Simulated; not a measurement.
# S2Na2Rb2, a composed functional: a self-consistent calculation at fixed positions

Program: an electronic-structure code (development build), plane waves with its own PAW datasets. The cell is a known structure type with other elements put in, then strained and with its atoms displaced. It was generated, and needn't be a real material.

## Input

Lengths are in Å, energies in eV and positions fractional. Keys for the starting density, mixing and convergence are left out.

```yaml
crystal:
  lattice:
    - [4.786483, 0.005763, -0.068888]
    - [0.005763, 4.66285, -0.022853]
    - [-0.112256, -0.03724, 7.805204]
  atoms:
    - { symbol: S, position: [0.248577, 0.245777, 0.210147] }
    - { symbol: S, position: [0.751969, 0.752581, 0.788671] }
    - { symbol: Na, position: [0.744511, 0.246118, 0.997481] }
    - { symbol: Na, position: [0.2624, 0.748427, 0.999554] }
    - { symbol: Rb, position: [0.23852, 0.264852, 0.652705] }
    - { symbol: Rb, position: [0.739917, 0.728639, 0.363388] }
kpoints:
  mp_grid: { grid: [4, 4, 3], shift: [0.5, 0.5, 0.0] }
magnetization:
  spin_polarized: false
scf:
  occupations: { method: fermi_dirac }
  lower_state_search: "off"
hamiltonian:
  pseudopotentials: { kind: paw }
  xc: { exchange: r2scan, correlation: pbe }
basis:
  ecutwfc: 500
```

## Result

- Free energy: -11352.1324 eV per cell, -1892.0221 eV per atom (its zero depends on the PAW datasets)
- Energy extrapolated to zero smearing: -11352.1324 eV per cell
- Valence electrons: 48
- k-points at the start of the run: 24
- Spin: not polarised

Electrons near each atom are the smooth valence density's integral over a sphere (radii in Å: S 1.32, Na 1.40, Rb 1.40). The spheres may overlap, only waves up to 11 Å⁻¹ are summed, and the values aren't ionic charges.

| Atom | Electrons |
|---|---|
| S 1 | 5.29 |
| S 2 | 5.30 |
| Na 3 | 8.28 |
| Na 4 | 8.28 |
| Rb 5 | 7.48 |
| Rb 6 | 7.48 |

Long-wave Fourier components of the smooth valence density, as the integral over the cell of the density times exp(-iG·r), in electrons:

| h k l | d, Å | Re | Im |
|---|---|---|---|
| 0 0 1 | 7.803 | 10.1 | 0.63 |
| 1 0 0 | 4.785 | -0.71 | 0.03 |
| 0 1 0 | 4.663 | -1.10 | -0.02 |
| 1 0 -1 | 4.132 | -1.53 | -1.09 |
| 1 0 1 | 4.028 | -0.02 | 0.14 |
| 0 1 -1 | 4.019 | 0.00 | -0.56 |
| 0 1 1 | 3.986 | 1.89 | -0.35 |
| 0 0 2 | 3.901 | 4.86 | 0.49 |
| 1 1 0 | 3.343 | -2.00 | -0.91 |
| 1 -1 0 | 3.336 | 1.98 | 0.93 |
| 1 1 -1 | 3.103 | 18.3 | 0.66 |
| 1 -1 -1 | 3.082 | -16.5 | 0.19 |
| 1 0 -2 | 3.067 | 10.3 | 1.39 |
| 1 -1 1 | 3.053 | -18.2 | 0.42 |

This state isn't known to be the ground state.
